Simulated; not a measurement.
# CsCo2Si2, r2SCANh: a self-consistent calculation at fixed positions

Program: an electronic-structure code (development build), plane waves with its own PAW datasets. The cell is a known structure type with other elements put in, then strained and with its atoms displaced. It was generated, and needn't be a real material.

## Input

Lengths are in Å, energies in eV and positions fractional. Keys for the starting density, mixing and convergence are left out.

```yaml
crystal:
  lattice:
    - [-0.022643, 4.209716, 0.03227]
    - [4.467898, -0.022643, -0.046762]
    - [2.277261, 2.055834, -5.277552]
  atoms:
    - { symbol: Cs, position: [0.994592, 0.951113, 0.013476] }
    - { symbol: Co, position: [0.823224, 0.278124, 0.469511] }
    - { symbol: Co, position: [0.185576, 0.77094, 0.496417] }
    - { symbol: Si, position: [0.414665, 0.385052, 0.245408] }
    - { symbol: Si, position: [0.562655, 0.633028, 0.749475] }
kpoints:
  mp_grid: { grid: [3, 3, 2], shift: [0, 0, 0] }
magnetization:
  spin_polarized: false
scf:
  occupations: { method: fermi_dirac }
hamiltonian:
  pseudopotentials: { kind: paw }
  xc: r2scanh
basis:
  ecutwfc: 500
```

## Result

The hybrid ran on the mesh above. Its free energy and density were then corrected to a 5×5×4 mesh, by adding the change that an r2SCAN run showed between the two meshes.

- Free energy: -17220.2054 eV per cell, -3444.0411 eV per atom (its zero depends on the PAW datasets)
- Valence electrons: 51
- k-points at the start of the run: 10
- Spin: not polarised

Electrons near each atom are the smooth valence density's integral over a sphere (radii in Å: Cs 1.40, Co 1.39, Si 1.40). The spheres may overlap, only waves up to 11 Å⁻¹ are summed, and the values aren't ionic charges.

| Atom | Electrons |
|---|---|
| Cs 1 | 6.80 |
| Co 2 | 16.51 |
| Co 3 | 16.48 |
| Si 4 | 3.27 |
| Si 5 | 3.14 |

Long-wave Fourier components of the smooth valence density, as its integral over the cell times exp(-iG·r), in electrons:

| h k l | d, Å | Re | Im |
|---|---|---|---|
| 0 0 1 | 5.269 | -24.2 | -3.78 |
| 0 1 1 | 4.144 | 0.04 | 1.29 |
| 0 1 0 | 4.082 | 1.09 | 1.69 |
| 1 0 0 | 3.929 | 13.2 | -0.43 |
| 1 0 1 | 3.889 | -6.72 | -1.11 |
| 1 -1 0 | 3.079 | -18.1 | -3.48 |
| 1 1 1 | 3.048 | -18.6 | 2.61 |
| 0 1 2 | 2.789 | 7.26 | 0.57 |
| 0 1 -1 | 2.734 | 5.80 | 0.15 |
| 1 0 -1 | 2.717 | -8.77 | 1.89 |
| 1 -1 -1 | 2.688 | 23.5 | 0.02 |
| 1 0 2 | 2.678 | 9.46 | 0.97 |
| 1 1 2 | 2.642 | 24.3 | 1.06 |
| 0 0 2 | 2.635 | 23.3 | 4.51 |

This state isn't known to be the ground state.
